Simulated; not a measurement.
# F6WCs, PBE: a self-consistent calculation at fixed positions

Program: an electronic-structure code (development build), plane waves with its own PAW datasets. The cell is a known structure type with other elements put in, at an estimated volume. It was generated, and needn't be a real material.

## Input

Lengths are in Å, energies in eV and positions fractional. Keys for the starting density, mixing and convergence are left out.

```yaml
crystal:
  lattice:
    - [3.952682, 2.282086, 2.731423]
    - [-3.952682, 2.282086, 2.731423]
    - [0.0, -4.564163, 2.731423]
  atoms:
    - { symbol: F, position: [0.1926, 0.9201, 0.2905] }
    - { symbol: F, position: [0.2905, 0.1926, 0.9201] }
    - { symbol: F, position: [0.9201, 0.2905, 0.1926] }
    - { symbol: F, position: [0.8074, 0.0799, 0.7095] }
    - { symbol: F, position: [0.7095, 0.8074, 0.0799] }
    - { symbol: F, position: [0.0799, 0.7095, 0.8074] }
    - { symbol: W, position: [0.0, 0.0, 0.0] }
    - { symbol: Cs, position: [0.5, 0.5, 0.5] }
kpoints:
  mp_grid: { grid: [4, 4, 4], shift: [0.0, 0.0, 0.0] }
magnetization:
  spin_polarized: false
scf:
  occupations: { method: fermi_dirac, width: 0.024 }
  lower_state_search: "off"
hamiltonian:
  pseudopotentials: { kind: paw }
  xc: pbe
basis:
  ecutwfc: 420
```

## Result

- Free energy: -20910.8087 eV per cell, -2613.8511 eV per atom (its zero depends on the PAW datasets)
- Energy extrapolated to zero smearing: -20910.7817 eV per cell
- Valence electrons: 65
- k-points at the start of the run: 14
- Spin: not polarised

Electrons near each atom are the smooth valence density's integral over a sphere (radii in Å: F 0.96, W 1.40, Cs 1.40). The spheres may overlap, only waves up to 11 Å⁻¹ are summed, and the values aren't ionic charges.

| Atom | Electrons |
|---|---|
| F 1 | 6.75 |
| F 2 | 6.75 |
| F 3 | 6.75 |
| F 4 | 6.75 |
| F 5 | 6.75 |
| F 6 | 6.75 |
| W 7 | 13.70 |
| Cs 8 | 6.69 |

Long-wave Fourier components of the smooth valence density, as its integral over the cell times exp(-iG·r), in electrons:

| h k l | d, Å | Re | Im |
|---|---|---|---|
| 0 0 1 | 5.254 | 17.4 | 0.00 |
| 0 1 0 | 5.254 | 17.4 | 0.00 |
| 1 0 0 | 5.254 | 17.4 | 0.00 |
| 0 1 -1 | 3.953 | 13.5 | 0.00 |
| 1 0 -1 | 3.953 | 13.5 | 0.00 |
| 1 -1 0 | 3.953 | 13.5 | 0.00 |
| 1 0 1 | 3.516 | 12.3 | 0.00 |
| 1 1 0 | 3.516 | 12.3 | 0.00 |
| 0 1 1 | 3.516 | 12.3 | 0.00 |
| 1 1 -1 | 3.159 | 9.87 | 0.00 |
| 1 -1 1 | 3.159 | 9.87 | 0.00 |
| 1 -1 -1 | 3.159 | 9.87 | 0.00 |
| 1 1 1 | 2.731 | -21.5 | 0.00 |
| 0 0 2 | 2.627 | -2.68 | 0.00 |

This state isn't known to be the ground state.
